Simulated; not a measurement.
# EuRu2Si2, PBE +U: a self-consistent calculation at fixed positions

Program: an electronic-structure code (development build), plane waves with its own PAW datasets. The cell is a known structure type with other elements put in, at an estimated volume. It was generated, and needn't be a real material.

## Input

Lengths are in Å, energies in eV and positions fractional. Keys for the starting density, mixing and convergence are left out.

```yaml
crystal:
  lattice:
    - [0.0, 4.24912381, 0.0]
    - [4.24912381, 0.0, 0.0]
    - [2.1245614, 2.1245614, -4.97864904]
  atoms:
    - { symbol: Eu, position: [0.0, 0.0, 0.0] }
    - { symbol: Ru, position: [0.75, 0.25, 0.5] }
    - { symbol: Ru, position: [0.25, 0.75, 0.5] }
    - { symbol: Si, position: [0.375, 0.375, 0.25] }
    - { symbol: Si, position: [0.625, 0.625, 0.75] }
kpoints:
  mp_grid: { grid: [5, 5, 4], shift: [0.0, 0.0, 0.5] }
magnetization:
  spin_polarized: true
scf:
  occupations: { method: fermi_dirac, width: 0.0938 }
hamiltonian:
  pseudopotentials: { kind: paw }
  xc: pbe
  hubbard:
    projectors: all-electron-ortho-atomic
    sites: [{ species: Ru, l: d, u_eff: 2.75 }]
basis:
  ecutwfc: 420
```

## Result

- Free energy: -21794.1317 eV per cell, -4358.8263 eV per atom (its zero depends on the PAW datasets)
- Energy extrapolated to zero smearing: -21794.0490 eV per cell
- Valence electrons: 57
- k-points at the start of the run: 30
- Spin: collinear
- Total spin moment of the cell: about 6.8 μB

Electrons near each atom are the smooth valence density's integral over a sphere (radii in Å: Eu 1.40, Ru 1.40, Si 1.40). The spheres may overlap, only waves up to 11 Å⁻¹ are summed, and the values aren't ionic charges. The spin moments are the program's own, from other spheres that don't overlap.

| Atom | Electrons | Spin moment, μB |
|---|---|---|
| Eu 1 | 14.74 | 6.61 |
| Ru 2 | 15.32 | -0.01 |
| Ru 3 | 15.32 | -0.01 |
| Si 4 | 3.69 | 0.00 |
| Si 5 | 3.69 | 0.00 |

Long-wave Fourier components of the smooth valence density, as its integral over the cell times exp(-iG·r), in electrons:

| h k l | d, Å | Re | Im |
|---|---|---|---|
| 0 0 1 | 4.979 | -13.2 | 0.00 |
| 0 1 1 | 3.908 | 9.11 | 0.00 |
| 0 1 0 | 3.908 | 9.11 | 0.00 |
| 1 0 0 | 3.908 | 9.11 | 0.00 |
| 1 0 1 | 3.908 | 9.11 | 0.00 |
| 1 1 1 | 3.005 | -7.62 | 0.00 |
| 1 -1 0 | 3.005 | -7.62 | 0.00 |
| 0 1 2 | 2.616 | 9.40 | 0.00 |
| 0 1 -1 | 2.616 | 9.40 | 0.00 |
| 1 0 2 | 2.616 | 9.40 | 0.00 |
| 1 0 -1 | 2.616 | 9.40 | 0.00 |
| 1 1 2 | 2.572 | 24.8 | 0.00 |
| 1 -1 -1 | 2.572 | 24.8 | 0.00 |
| 1 1 0 | 2.572 | 24.8 | 0.00 |

This state isn't known to be the ground state.
